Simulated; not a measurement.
# Bi4Th2, r2SCAN: a self-consistent calculation at fixed positions

Program: an electronic-structure code (development build), plane waves with its own PAW datasets. The cell is disordered. It was generated, and needn't be a real material.

## Input

Lengths are in Å, energies in eV and positions fractional. Keys for the starting density, mixing and convergence are left out.

```yaml
crystal:
  lattice:
    - [6.499466, 0.359746, 0.309269]
    - [-0.464384, 4.677041, 0.595142]
    - [-0.73991, -0.870736, 6.329718]
  atoms:
    - { symbol: Bi, position: [0.56565, 0.8594, 0.320793] }
    - { symbol: Bi, position: [0.321429, 0.343884, 0.126327] }
    - { symbol: Bi, position: [0.59012, 0.356825, 0.597426] }
    - { symbol: Bi, position: [0.812563, 0.370001, 0.225161] }
    - { symbol: Th, position: [0.158426, 0.661794, 0.549286] }
    - { symbol: Th, position: [0.793795, 0.874965, 0.886477] }
kpoints:
  mp_grid: { grid: [3, 4, 3], shift: [0.5, 0.5, 0.0] }
magnetization:
  spin_polarized: false
scf:
  occupations: { method: gaussian, width: 0.077 }
  lower_state_search: "off"
hamiltonian:
  pseudopotentials: { kind: paw }
  xc: r2scan
basis:
  ecutwfc: 500
```

## Result

- Free energy: -76130.1871 eV per cell, -12688.3645 eV per atom (its zero depends on the PAW datasets)
- Energy extrapolated to zero smearing: -76130.1804 eV per cell
- Valence electrons: 84
- k-points at the start of the run: 18
- Spin: not polarised

Electrons near each atom are the smooth valence density's integral over a sphere (radii in Å: Bi 1.40, Th 1.40). The spheres may overlap, only waves up to 11 Å⁻¹ are summed, and the values aren't ionic charges.

| Atom | Electrons |
|---|---|
| Bi 1 | 13.09 |
| Bi 2 | 12.87 |
| Bi 3 | 13.11 |
| Bi 4 | 13.13 |
| Th 5 | 8.48 |
| Th 6 | 8.52 |

Long-wave Fourier components of the smooth valence density, as the integral over the cell of the density times exp(-iG·r), in electrons:

| h k l | d, Å | Re | Im |
|---|---|---|---|
| 1 0 0 | 6.494 | -15.8 | 13.4 |
| 0 0 1 | 6.414 | -6.73 | -17.2 |
| 1 0 -1 | 4.746 | 6.35 | -6.93 |
| 0 1 0 | 4.734 | -12.7 | -6.55 |
| 1 0 1 | 4.400 | 7.95 | 3.51 |
| 1 -1 0 | 3.895 | -1.86 | 0.35 |
| 0 1 -1 | 3.812 | 8.94 | -8.49 |
| 0 1 1 | 3.806 | -2.33 | -2.24 |
| 1 1 0 | 3.759 | -0.84 | 8.09 |
| 1 -1 -1 | 3.396 | 3.35 | -0.36 |
| 1 1 -1 | 3.309 | 2.08 | -8.15 |
| 1 -1 1 | 3.266 | 21.1 | 11.3 |
| 2 0 0 | 3.247 | -7.54 | -2.78 |
| 0 0 2 | 3.207 | -6.56 | -10.7 |

This state isn't known to be the ground state.
